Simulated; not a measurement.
# Y2O2Cl2, HSE06: a self-consistent calculation at fixed positions

Program: an electronic-structure code (development build), plane waves with its own PAW datasets. The cell is strained, with displaced atoms. It was generated, and needn't be a real material.

## Input

Lengths are in Å, energies in eV and positions fractional. Keys for the starting density, mixing and convergence are left out.

```yaml
crystal:
  lattice:
    - [3.839555, -0.017992, 0.045044]
    - [-0.017992, 3.797083, -0.04608]
    - [0.076135, -0.077886, 6.412189]
  atoms:
    - { symbol: "Y", position: [0.011463, 0.485249, 0.182755] }
    - { symbol: "Y", position: [0.51397, 0.999541, 0.800081] }
    - { symbol: O, position: [0.993112, 0.988121, 0.994867] }
    - { symbol: O, position: [0.496676, 0.512342, 0.992488] }
    - { symbol: Cl, position: [0.017273, 0.501465, 0.661546] }
    - { symbol: Cl, position: [0.512634, 0.981721, 0.352417] }
kpoints:
  mp_grid: { grid: [3, 3, 2], shift: [0, 0, 0] }
magnetization:
  spin_polarized: false
scf:
  occupations: { method: fermi_dirac }
hamiltonian:
  pseudopotentials: { kind: paw }
  xc: hse06
basis:
  ecutwfc: 420
```

## Result

The hybrid ran on the mesh above. Its free energy and density were then corrected to a 5×5×3 mesh, by adding the change that a PBE run showed between the two meshes.

- Free energy: -11010.1793 eV per cell, -1835.0299 eV per atom (its zero depends on the PAW datasets)
- Valence electrons: 48
- k-points at the start of the run: 10
- Spin: not polarised

Electrons near each atom are the smooth valence density's integral over a sphere (radii in Å: Y 1.40, O 0.95, Cl 1.28). The spheres may overlap, only waves up to 11 Å⁻¹ are summed, and the values aren't ionic charges.

| Atom | Electrons |
|---|---|
| Y 1 | 8.95 |
| Y 2 | 8.95 |
| O 3 | 5.79 |
| O 4 | 5.79 |
| Cl 5 | 6.36 |
| Cl 6 | 6.34 |

Long-wave Fourier components of the smooth valence density, as the integral over the cell of the density times exp(-iG·r), in electrons:

| h k l | d, Å | Re | Im |
|---|---|---|---|
| 0 0 1 | 6.410 | 11.3 | 1.12 |
| 1 0 0 | 3.839 | -0.01 | 0.09 |
| 0 1 0 | 3.796 | 0.00 | 0.77 |
| 1 0 1 | 3.328 | 0.65 | -4.15 |
| 0 1 -1 | 3.301 | -0.65 | -3.90 |
| 1 0 -1 | 3.260 | 1.10 | 4.36 |
| 0 1 1 | 3.232 | -1.01 | 4.28 |
| 0 0 2 | 3.205 | -1.37 | 0.09 |
| 1 -1 0 | 2.711 | -6.65 | 2.36 |
| 1 1 0 | 2.687 | -6.63 | 0.80 |
| 1 -1 1 | 2.528 | 8.51 | 0.18 |
| 1 0 2 | 2.489 | -0.71 | -10.4 |
| 1 1 -1 | 2.479 | 8.61 | 0.17 |
| 0 1 -2 | 2.478 | 0.43 | -9.38 |

This state isn't known to be the ground state.
